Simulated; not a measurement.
# Mg3Au3Gd3, PBE: a self-consistent calculation at fixed positions

Program: an electronic-structure code (development build), plane waves with its own PAW datasets. The cell matches entry 1510159 of the Crystallography Open Database, at 1.003 times its volume per atom.

## Input

Lengths are in Å, energies in eV and positions fractional. Keys for the starting density, mixing and convergence are left out.

```yaml
crystal:
  lattice:
    - [7.57037187, 0.0, 0.0]
    - [-3.78518594, 6.55613423, 0.0]
    - [0.0, 0.0, 4.1311228]
  atoms:
    - { symbol: Mg, position: [0.754, 0.0, 0.5] }
    - { symbol: Mg, position: [0.246, 0.246, 0.5] }
    - { symbol: Mg, position: [0.0, 0.754, 0.5] }
    - { symbol: Au, position: [0.0, 0.0, 0.0] }
    - { symbol: Au, position: [0.3333, 0.6667, 0.5] }
    - { symbol: Au, position: [0.6667, 0.3333, 0.5] }
    - { symbol: Gd, position: [0.4125, 0.0, 0.0], spin: 7.0 }
    - { symbol: Gd, position: [0.5875, 0.5875, 0.0], spin: -7.0 }
    - { symbol: Gd, position: [0.0, 0.4125, 0.0], spin: 7.0 }
kpoints:
  mp_grid: { grid: [3, 3, 4], shift: [0.0, 0.0, 0.5] }
magnetization:
  spin_polarized: true
scf:
  occupations: { method: gaussian, width: 0.014 }
hamiltonian:
  pseudopotentials: { kind: paw }
  xc: pbe
basis:
  ecutwfc: 420
```

## Result

- Free energy: -73222.1490 eV per cell, -8135.7943 eV per atom (its zero depends on the PAW datasets)
- Energy extrapolated to zero smearing: -73222.1487 eV per cell
- Valence electrons: 141
- k-points at the start of the run: 8
- Spin: collinear
- Total spin moment of the cell: about 7.4 μB

Electrons near each atom are the smooth valence density's integral over a sphere (radii in Å: Mg 1.40, Au 1.40, Gd 1.40). The spheres may overlap, only waves up to 11 Å⁻¹ are summed, and the values aren't ionic charges. The spin moments are the program's own, from other spheres that don't overlap.

| Atom | Electrons | Spin moment, μB |
|---|---|---|
| Mg 1 | 9.06 | 0.00 |
| Mg 2 | 9.06 | 0.01 |
| Mg 3 | 9.06 | 0.00 |
| Au 4 | 17.96 | 0.01 |
| Au 5 | 17.94 | 0.01 |
| Au 6 | 17.94 | 0.01 |
| Gd 7 | 15.69 | 6.99 |
| Gd 8 | 15.69 | -6.97 |
| Gd 9 | 15.69 | 6.99 |

Long-wave Fourier components of the smooth valence density, as its integral over the cell times exp(-iG·r), in electrons:

| h k l | d, Å | Re | Im |
|---|---|---|---|
| 1 -1 0 | 6.556 | -1.51 | 0.00 |
| 1 0 0 | 6.556 | -1.49 | 0.00 |
| 0 1 0 | 6.556 | -1.49 | 0.00 |
| 0 0 1 | 4.131 | 0.17 | 0.00 |
| 2 -1 0 | 3.785 | 18.9 | 8.61 |
| 1 -2 0 | 3.785 | 18.9 | -8.61 |
| 1 1 0 | 3.785 | 18.9 | -8.61 |
| 1 -1 1 | 3.495 | 10.3 | 0.00 |
| 1 -1 -1 | 3.495 | 10.3 | 0.00 |
| 0 1 1 | 3.495 | 10.2 | 0.00 |
| 0 1 -1 | 3.495 | 10.2 | 0.00 |
| 1 0 1 | 3.495 | 10.2 | 0.00 |
| 1 0 -1 | 3.495 | 10.2 | 0.00 |
| 2 -2 0 | 3.278 | 14.0 | 0.00 |

This state isn't known to be the ground state.
